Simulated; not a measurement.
# Nd4Au2P4O2, r2SCAN: a self-consistent calculation at fixed positions

Program: an electronic-structure code (development build), plane waves with its own PAW datasets. The cell is strained, with displaced atoms. It was generated, and needn't be a real material.

## Input

Lengths are in Å, energies in eV and positions fractional. Keys for the starting density, mixing and convergence are left out.

```yaml
crystal:
  lattice:
    - [0.004783, 4.11699, -3.2e-05]
    - [7.375449, -2.049961, -0.005937]
    - [-0.970999, 2.057419, -7.338688]
  atoms:
    - { symbol: Nd, position: [0.135043, 0.95265, 0.694038] }
    - { symbol: Nd, position: [0.839283, 0.045255, 0.31292] }
    - { symbol: Nd, position: [0.126519, 0.618527, 0.284904] }
    - { symbol: Nd, position: [0.840702, 0.383124, 0.734835] }
    - { symbol: Au, position: [0.411185, 0.69448, 0.901759] }
    - { symbol: Au, position: [0.583807, 0.310618, 0.125635] }
    - { symbol: P, position: [0.171541, 0.255208, 0.969358] }
    - { symbol: P, position: [0.814575, 0.721268, 0.040895] }
    - { symbol: P, position: [0.516794, 0.624073, 0.540051] }
    - { symbol: P, position: [0.432477, 0.350966, 0.476584] }
    - { symbol: O, position: [0.317419, 0.912621, 0.337273] }
    - { symbol: O, position: [0.718995, 0.056035, 0.627105] }
kpoints:
  mp_grid: { grid: [5, 3, 3], shift: [0.5, 0.0, 0.5] }
magnetization:
  spin_polarized: false
scf:
  occupations: { method: fermi_dirac, width: 0.0118 }
  lower_state_search: standard
hamiltonian:
  pseudopotentials: { kind: paw }
  xc: r2scan
basis:
  ecutwfc: 500
```

## Result

- Free energy: -59885.3719 eV per cell, -4990.4477 eV per atom (its zero depends on the PAW datasets)
- Energy extrapolated to zero smearing: -59885.3574 eV per cell
- Valence electrons: 126
- k-points at the start of the run: 23
- Spin: not polarised

Electrons near each atom are the smooth valence density's integral over a sphere (radii in Å: Nd 1.40, Au 1.40, P 1.39, O 0.95). The spheres may overlap, only waves up to 11 Å⁻¹ are summed, and the values aren't ionic charges.

| Atom | Electrons |
|---|---|
| Nd 1 | 11.58 |
| Nd 2 | 11.67 |
| Nd 3 | 11.71 |
| Nd 4 | 11.62 |
| Au 5 | 18.23 |
| Au 6 | 18.17 |
| P 7 | 4.91 |
| P 8 | 5.08 |
| P 9 | 4.98 |
| P 10 | 5.00 |
| O 11 | 5.77 |
| O 12 | 5.74 |

Long-wave Fourier components of the smooth valence density, as the integral over the cell of the density times exp(-iG·r), in electrons:

| h k l | d, Å | Re | Im |
|---|---|---|---|
| 0 0 1 | 7.340 | 6.92 | -2.49 |
| 0 1 0 | 7.315 | -3.30 | 0.95 |
| 0 1 -1 | 5.557 | -9.42 | 0.67 |
| 0 1 1 | 4.872 | -21.8 | 1.57 |
| 1 0 0 | 3.863 | -9.13 | 1.19 |
| 1 -1 1 | 3.858 | -6.18 | 1.84 |
| 1 0 1 | 3.795 | -12.2 | 1.09 |
| 1 -1 0 | 3.790 | -13.4 | 0.19 |
| 0 0 2 | 3.670 | -15.9 | 0.31 |
| 0 2 0 | 3.657 | -4.86 | 1.12 |
| 0 1 -2 | 3.467 | 17.7 | 3.14 |
| 0 2 -1 | 3.459 | -22.1 | -2.17 |
| 1 0 -1 | 3.135 | -14.8 | -3.39 |
| 1 1 0 | 3.134 | 30.2 | 0.98 |

This state isn't known to be the ground state. Spin polarisation was switched off, and a magnetic state may lie much lower.
